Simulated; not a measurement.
# Nd2Si2Ru2, PBE: a self-consistent calculation at fixed positions

Program: an electronic-structure code (development build), plane waves with its own PAW datasets. The cell is strained, with displaced atoms. It was generated, and needn't be a real material.

## Input

Lengths are in Å, energies in eV and positions fractional. Keys for the starting density, mixing and convergence are left out.

```yaml
crystal:
  lattice:
    - [4.111522, 0.018223, -0.045548]
    - [0.018223, 4.157788, -0.01197]
    - [-0.073873, -0.019414, 6.889121]
  atoms:
    - { symbol: Nd, position: [0.266165, 0.232844, 0.688001] }
    - { symbol: Nd, position: [0.761634, 0.772915, 0.335753] }
    - { symbol: Si, position: [0.234743, 0.232153, 0.16739] }
    - { symbol: Si, position: [0.7449, 0.761209, 0.836935] }
    - { symbol: Ru, position: [0.767578, 0.249004, 0.023458] }
    - { symbol: Ru, position: [0.247285, 0.778192, 0.992274] }
kpoints:
  mp_grid: { grid: [5, 4, 3], shift: [0.5, 0.5, 0.0] }
magnetization:
  spin_polarized: false
scf:
  occupations: { method: fermi_dirac }
  lower_state_search: "off"
hamiltonian:
  pseudopotentials: { kind: paw }
  xc: pbe
basis:
  ecutwfc: 420
```

## Result

- Free energy: -27691.5493 eV per cell, -4615.2582 eV per atom (its zero depends on the PAW datasets)
- Energy extrapolated to zero smearing: -27690.9995 eV per cell
- Valence electrons: 68
- k-points at the start of the run: 30
- Spin: not polarised

Electrons near each atom are the smooth valence density's integral over a sphere (radii in Å: Nd 1.40, Si 1.40, Ru 1.40). The spheres may overlap, only waves up to 11 Å⁻¹ are summed, and the values aren't ionic charges.

| Atom | Electrons |
|---|---|
| Nd 1 | 11.62 |
| Nd 2 | 11.59 |
| Si 3 | 4.23 |
| Si 4 | 3.97 |
| Ru 5 | 15.65 |
| Ru 6 | 15.66 |

Long-wave Fourier components of the smooth valence density, as its integral over the cell times exp(-iG·r), in electrons:

| h k l | d, Å | Re | Im |
|---|---|---|---|
| 0 0 1 | 6.888 | 21.5 | -0.67 |
| 0 1 0 | 4.158 | 4.96 | -0.23 |
| 1 0 0 | 4.111 | 1.44 | -0.04 |
| 0 1 -1 | 3.568 | -7.71 | -0.90 |
| 1 0 -1 | 3.564 | -12.0 | 0.43 |
| 0 1 1 | 3.551 | 10.3 | -1.23 |
| 1 0 1 | 3.497 | 14.7 | -2.78 |
| 0 0 2 | 3.444 | 10.3 | -0.69 |
| 1 1 0 | 2.936 | 4.25 | -1.42 |
| 1 -1 0 | 2.910 | -4.20 | -1.48 |
| 1 1 -1 | 2.720 | 20.7 | -1.66 |
| 1 -1 -1 | 2.692 | -22.8 | -1.52 |
| 1 1 1 | 2.682 | 22.1 | -4.32 |
| 1 -1 1 | 2.670 | -19.5 | 0.69 |

This state isn't known to be the ground state.
